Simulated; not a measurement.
# Tl2, a composed functional: a self-consistent calculation at fixed positions

Program: an electronic-structure code (development build), plane waves with its own PAW datasets. The system is an isolated atom, molecule or cluster in a periodic box.

## Input

Lengths are in Å, energies in eV and positions fractional. Keys for the starting density, mixing and convergence are left out.

```yaml
crystal:
  lattice:
    - [9.942299, 0.0, 0.0]
    - [0.0, 10.645332, 0.0]
    - [0.0, 0.0, 13.891192]
  atoms:
    - { symbol: Tl, position: [0.738477, 0.217998, 0.585323] }
    - { symbol: Tl, position: [0.763064, 0.167392, 0.316384] }
kpoints:
  mp_grid: { grid: [1, 1, 1], shift: [0.0, 0.0, 0.0] }
magnetization:
  spin_polarized: false
scf:
  occupations: { method: fermi_dirac, width: 0.0629 }
  lower_state_search: "off"
hamiltonian:
  pseudopotentials: { kind: paw }
  xc: { exchange: r2scan, correlation: pbesol }
basis:
  ecutwfc: 500
```

## Result

- Free energy: -22942.2146 eV per cell, -11471.1073 eV per atom (its zero depends on the PAW datasets)
- Energy extrapolated to zero smearing: -22942.2112 eV per cell
- Valence electrons: 26
- k-points at the start of the run: 1
- Spin: not polarised

Electrons near each atom are the smooth valence density's integral over a sphere (radii in Å: Tl 1.40). The spheres may overlap, only waves up to 11 Å⁻¹ are summed, and the values aren't ionic charges.

| Atom | Electrons |
|---|---|
| Tl 1 | 11.15 |
| Tl 2 | 11.15 |

Long-wave Fourier components of the smooth valence density, as its integral over the cell times exp(-iG·r), in electrons:

| h k l | d, Å | Re | Im |
|---|---|---|---|
| 0 0 1 | 13.891 | -15.7 | -5.01 |
| 0 1 0 | 10.645 | 8.56 | -22.7 |
| 1 0 0 | 9.942 | 0.12 | 24.3 |
| 0 1 1 | 8.450 | -7.81 | 9.88 |
| 0 1 -1 | 8.450 | -0.94 | 18.3 |
| 1 0 1 | 8.085 | 5.05 | -16.1 |
| 1 0 -1 | 8.085 | -4.35 | -13.4 |
| 1 1 0 | 7.266 | 21.6 | 8.03 |
| 1 -1 0 | 7.266 | -21.0 | 8.03 |
| 0 0 2 | 6.946 | -2.16 | -1.53 |
| 1 1 1 | 6.439 | -10.5 | -8.21 |
| 1 1 -1 | 6.439 | -16.1 | -0.75 |
| 1 -1 1 | 6.439 | 18.3 | -1.03 |
| 1 -1 -1 | 6.439 | 8.11 | -6.47 |

This state isn't known to be the ground state.
